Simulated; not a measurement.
# Na3F3O3Mo, PBE: a self-consistent calculation at fixed positions

Program: an electronic-structure code (development build), plane waves with its own PAW datasets. The cell is strained, with displaced atoms. It was generated, and needn't be a real material.

## Input

Lengths are in Å, energies in eV and positions fractional. Keys for the starting density, mixing and convergence are left out.

```yaml
crystal:
  lattice:
    - [0.001381, -3.255282, 4.689025]
    - [2.750085, -1.73844, -4.686428]
    - [5.91292, -0.001091, 0.000985]
  atoms:
    - { symbol: Na, position: [0.1742, 0.414368, 0.330113] }
    - { symbol: F, position: [0.809482, 0.994066, 0.689649] }
    - { symbol: F, position: [0.329638, 0.120363, 0.711422] }
    - { symbol: F, position: [0.150263, 0.509099, 0.687576] }
    - { symbol: O, position: [0.270184, 0.172992, 0.130683] }
    - { symbol: O, position: [0.683755, 0.966111, 0.110989] }
    - { symbol: O, position: [0.894768, 0.556478, 0.175437] }
    - { symbol: Mo, position: [0.995243, 0.026836, 0.966211] }
    - { symbol: Na, position: [0.698074, 0.423486, 0.829053] }
    - { symbol: Na, position: [0.488764, 0.011237, 0.441411] }
kpoints:
  mp_grid: { grid: [4, 5, 4], shift: [0.0, 0.5, 0.0] }
magnetization:
  spin_polarized: false
scf:
  occupations: { method: fermi_dirac }
  lower_state_search: "off"
hamiltonian:
  pseudopotentials: { kind: paw }
  xc: pbe
basis:
  ecutwfc: 420
```

## Result

- Free energy: -13549.3887 eV per cell, -1354.9389 eV per atom (its zero depends on the PAW datasets)
- Energy extrapolated to zero smearing: -13549.3887 eV per cell
- Valence electrons: 80
- k-points at the start of the run: 42
- Spin: not polarised

Electrons near each atom are the smooth valence density's integral over a sphere (radii in Å: Na 1.40, F 0.96, O 0.95, Mo 1.40). The spheres may overlap, only waves up to 11 Å⁻¹ are summed, and the values aren't ionic charges.

| Atom | Electrons |
|---|---|
| Na 1 | 8.46 |
| F 2 | 6.75 |
| F 3 | 6.72 |
| F 4 | 6.73 |
| O 5 | 5.63 |
| O 6 | 5.71 |
| O 7 | 5.54 |
| Mo 8 | 13.36 |
| Na 9 | 8.36 |
| Na 10 | 8.48 |

Long-wave Fourier components of the smooth valence density, as its integral over the cell times exp(-iG·r), in electrons:

| h k l | d, Å | Re | Im |
|---|---|---|---|
| 0 0 1 | 4.910 | 7.11 | 5.16 |
| 1 -1 0 | 4.688 | 2.35 | 3.11 |
| 0 1 1 | 4.683 | 7.58 | 1.44 |
| 1 0 0 | 4.683 | 8.15 | -1.77 |
| 1 0 1 | 4.105 | 6.34 | 10.2 |
| 1 -1 -1 | 4.103 | 11.0 | -10.3 |
| 0 1 0 | 4.101 | 11.0 | -14.8 |
| 1 -1 1 | 2.954 | 18.4 | -3.64 |
| 0 1 2 | 2.953 | 20.3 | -2.64 |
| 1 0 -1 | 2.951 | 14.4 | 8.81 |
| 2 -1 0 | 2.854 | 12.1 | 6.97 |
| 1 -2 -1 | 2.853 | 16.1 | -0.73 |
| 1 1 1 | 2.851 | 12.8 | 8.27 |
| 1 0 2 | 2.532 | -2.85 | -1.16 |

This state isn't known to be the ground state.
